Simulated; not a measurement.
# BaAlGe5HDy4In2, PBE: a self-consistent calculation at fixed positions

Program: an electronic-structure code (development build), plane waves with its own PAW datasets. The cell is a stack of two films. It was generated, and needn't be a real material.

## Input

Lengths are in Å, energies in eV and positions fractional. Keys for the starting density, mixing and convergence are left out.

```yaml
crystal:
  lattice:
    - [4.369209, -0.000553, 0.002175]
    - [1.113917, 7.049384, 0.002368]
    - [0.005548, 0.002868, 11.131283]
  atoms:
    - { symbol: Ba, position: [0.741093, 0.9066, 0.179741] }
    - { symbol: Al, position: [0.988039, 0.404833, 0.130314] }
    - { symbol: Ge, position: [0.450354, 0.456662, 0.242793] }
    - { symbol: H, position: [0.876316, 0.609643, 0.038565] }
    - { symbol: Dy, position: [0.536823, 0.658577, 0.455009] }
    - { symbol: Dy, position: [0.545337, 0.803231, 0.810418] }
    - { symbol: Dy, position: [0.592592, 0.282652, 0.913104] }
    - { symbol: Dy, position: [0.595702, 0.145787, 0.557656] }
    - { symbol: In, position: [0.089181, 0.451641, 0.687647] }
    - { symbol: In, position: [0.077173, 0.958061, 0.338544] }
    - { symbol: Ge, position: [0.095789, 0.827188, 0.595128] }
    - { symbol: Ge, position: [0.059551, 0.58572, 0.945993] }
    - { symbol: Ge, position: [0.055295, 0.088363, 0.762752] }
    - { symbol: Ge, position: [0.072369, 0.349305, 0.412793] }
kpoints:
  mp_grid: { grid: [4, 3, 2], shift: [0.5, 0.0, 0.5] }
magnetization:
  spin_polarized: false
scf:
  occupations: { method: fermi_dirac }
  lower_state_search: "off"
hamiltonian:
  pseudopotentials: { kind: paw }
  xc: pbe
basis:
  ecutwfc: 420
```

## Result

- Free energy: -81580.0703 eV per cell, -5827.1479 eV per atom (its zero depends on the PAW datasets)
- Energy extrapolated to zero smearing: -81578.4941 eV per cell
- Valence electrons: 190
- k-points at the start of the run: 12
- Spin: not polarised

Electrons near each atom are the smooth valence density's integral over a sphere (radii in Å: Ba 1.40, Al 1.40, Ge 1.40, H 0.66, Dy 1.40, In 1.40). The spheres may overlap, only waves up to 11 Å⁻¹ are summed, and the values aren't ionic charges.

| Atom | Electrons |
|---|---|
| Ba 1 | 7.64 |
| Al 2 | 2.19 |
| Ge 3 | 12.91 |
| H 4 | 0.90 |
| Dy 5 | 18.01 |
| Dy 6 | 17.91 |
| Dy 7 | 17.88 |
| Dy 8 | 17.89 |
| In 9 | 11.45 |
| In 10 | 11.85 |
| Ge 11 | 13.05 |
| Ge 12 | 13.46 |
| Ge 13 | 13.05 |
| Ge 14 | 12.84 |

Long-wave Fourier components of the smooth valence density, as its integral over the cell times exp(-iG·r), in electrons:

| h k l | d, Å | Re | Im |
|---|---|---|---|
| 0 0 1 | 11.131 | -25.8 | 24.8 |
| 0 1 0 | 7.050 | -6.49 | 0.81 |
| 0 1 1 | 5.957 | -10.5 | 9.64 |
| 0 1 -1 | 5.954 | -11.7 | -16.6 |
| 0 0 2 | 5.566 | 1.59 | 27.2 |
| 0 1 2 | 4.369 | -13.4 | -15.2 |
| 0 1 -2 | 4.367 | -14.4 | 8.60 |
| 1 0 0 | 4.316 | -6.98 | -1.41 |
| 1 0 1 | 4.025 | -4.18 | 13.3 |
| 1 0 -1 | 4.023 | -0.60 | 5.54 |
| 1 1 0 | 3.966 | 11.0 | 8.95 |
| 1 1 1 | 3.738 | -5.15 | 2.73 |
| 1 1 -1 | 3.735 | -9.19 | 23.5 |
| 0 0 3 | 3.710 | -13.2 | 15.3 |

This state isn't known to be the ground state.
